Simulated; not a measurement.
# Sc2Ru2, PBE0: a self-consistent calculation at fixed positions

Program: an electronic-structure code (development build), plane waves with its own PAW datasets. The cell is strained, with displaced atoms. It was generated, and needn't be a real material.

## Input

Lengths are in Å, energies in eV and positions fractional. Keys for the starting density, mixing and convergence are left out.

```yaml
crystal:
  lattice:
    - [3.266697, -0.128956, -3.244596]
    - [-0.012192, 3.157078, 0.116763]
    - [3.274012, 0.104571, 3.251911]
  atoms:
    - { symbol: Sc, position: [0.966987, 0.553527, 0.521341] }
    - { symbol: Sc, position: [0.4665, 0.47922, 0.987121] }
    - { symbol: Ru, position: [0.959436, 0.938013, 0.951284] }
    - { symbol: Ru, position: [0.492676, 0.027515, 0.467146] }
kpoints:
  mp_grid: { grid: [2, 4, 2], shift: [0, 0, 0] }
magnetization:
  spin_polarized: false
scf:
  occupations: { method: fermi_dirac }
hamiltonian:
  pseudopotentials: { kind: paw }
  xc: pbe0
basis:
  ecutwfc: 420
```

## Result

The hybrid ran on the mesh above. Its free energy and density were then corrected to a 4×6×4 mesh, by adding the change that a PBE run showed between the two meshes.

- Free energy: -16034.1604 eV per cell, -4008.5401 eV per atom (its zero depends on the PAW datasets)
- Valence electrons: 54
- k-points at the start of the run: 12
- Spin: not polarised

Electrons near each atom are the smooth valence density's integral over a sphere (radii in Å: Sc 1.40, Ru 1.40). The spheres may overlap, only waves up to 11 Å⁻¹ are summed, and the values aren't ionic charges.

| Atom | Electrons |
|---|---|
| Sc 1 | 9.92 |
| Sc 2 | 9.76 |
| Ru 3 | 15.30 |
| Ru 4 | 15.21 |

Long-wave Fourier components of the smooth valence density, as its integral over the cell times exp(-iG·r), in electrons:

| h k l | d, Å | Re | Im |
|---|---|---|---|
| 0 0 1 | 4.611 | -0.29 | 3.07 |
| 1 0 0 | 4.598 | -0.38 | 2.64 |
| 1 0 1 | 3.270 | 5.73 | 5.78 |
| 1 0 -1 | 3.242 | 7.64 | -5.37 |
| 0 1 0 | 3.151 | 6.71 | 3.45 |
| 1 -1 0 | 2.671 | 0.92 | -5.53 |
| 0 1 1 | 2.659 | -2.50 | 1.48 |
| 0 1 -1 | 2.547 | 0.52 | 2.34 |
| 1 1 0 | 2.533 | -1.84 | 8.36 |
| 1 -1 -1 | 2.346 | 22.7 | 0.02 |
| 0 0 2 | 2.305 | 21.8 | 6.50 |
| 2 0 0 | 2.299 | 22.1 | 8.05 |
| 1 -1 1 | 2.278 | 22.4 | 6.78 |
| 1 1 1 | 2.260 | 19.8 | 6.92 |

This state isn't known to be the ground state.
